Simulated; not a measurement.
# Ni4As4Se4, LDA: a self-consistent calculation at fixed positions

Program: an electronic-structure code (development build), plane waves with its own PAW datasets. The cell is a known structure type with other elements put in, at an estimated volume. It was generated, and needn't be a real material.

## Input

Lengths are in Å, energies in eV and positions fractional. Keys for the starting density, mixing and convergence are left out.

```yaml
crystal:
  lattice:
    - [5.794603, 0.0, 0.0]
    - [0.0, 5.794603, 0.0]
    - [0.0, 0.0, 5.794603]
  atoms:
    - { symbol: Ni, position: [0.9944, 0.9944, 0.9944] }
    - { symbol: Ni, position: [0.5056, 0.0056, 0.4944] }
    - { symbol: Ni, position: [0.4944, 0.5056, 0.0056] }
    - { symbol: Ni, position: [0.0056, 0.4944, 0.5056] }
    - { symbol: As, position: [0.6182, 0.6182, 0.6182] }
    - { symbol: As, position: [0.8818, 0.3818, 0.1182] }
    - { symbol: As, position: [0.1182, 0.8818, 0.3818] }
    - { symbol: As, position: [0.3818, 0.1182, 0.8818] }
    - { symbol: Se, position: [0.3849, 0.3849, 0.3849] }
    - { symbol: Se, position: [0.1151, 0.6151, 0.8849] }
    - { symbol: Se, position: [0.8849, 0.1151, 0.6151] }
    - { symbol: Se, position: [0.6151, 0.8849, 0.1151] }
kpoints:
  mp_grid: { grid: [3, 3, 3], shift: [0.5, 0.5, 0.5] }
magnetization:
  spin_polarized: false
scf:
  occupations: { method: gaussian, width: 0.2848 }
  lower_state_search: "off"
hamiltonian:
  pseudopotentials: { kind: paw }
  xc: lda
basis:
  ecutwfc: 420
```

## Result

- Free energy: -63725.3205 eV per cell, -5310.4434 eV per atom (its zero depends on the PAW datasets)
- Energy extrapolated to zero smearing: -63725.1560 eV per cell
- Valence electrons: 196
- k-points at the start of the run: 4
- Spin: not polarised

Electrons near each atom are the smooth valence density's integral over a sphere (radii in Å: Ni 1.38, As 1.40, Se 1.40). The spheres may overlap, only waves up to 11 Å⁻¹ are summed, and the values aren't ionic charges.

| Atom | Electrons |
|---|---|
| Ni 1 | 17.93 |
| Ni 2 | 17.93 |
| Ni 3 | 17.93 |
| Ni 4 | 17.93 |
| As 5 | 14.14 |
| As 6 | 14.14 |
| As 7 | 14.14 |
| As 8 | 14.14 |
| Se 9 | 15.23 |
| Se 10 | 15.23 |
| Se 11 | 15.23 |
| Se 12 | 15.23 |

Long-wave Fourier components of the smooth valence density, as its integral over the cell times exp(-iG·r), in electrons:

| h k l | d, Å | Re | Im |
|---|---|---|---|
| 0 1 1 | 4.097 | 0.00 | 3.85 |
| 0 1 -1 | 4.097 | 0.00 | 3.85 |
| 1 0 1 | 4.097 | 0.00 | 3.85 |
| 1 0 -1 | 4.097 | 0.00 | -3.85 |
| 1 1 0 | 4.097 | 0.00 | 3.85 |
| 1 -1 0 | 4.097 | 0.00 | 3.85 |
| 1 1 1 | 3.345 | 20.5 | 0.17 |
| 1 1 -1 | 3.345 | 20.5 | -0.17 |
| 1 -1 1 | 3.345 | 20.5 | -0.17 |
| 1 -1 -1 | 3.345 | 20.5 | 0.17 |
| 0 0 2 | 2.897 | 62.0 | 0.00 |
| 0 2 0 | 2.897 | 62.0 | 0.00 |
| 2 0 0 | 2.897 | 62.0 | 0.00 |
| 0 1 2 | 2.591 | 0.00 | 0.79 |

This state isn't known to be the ground state.
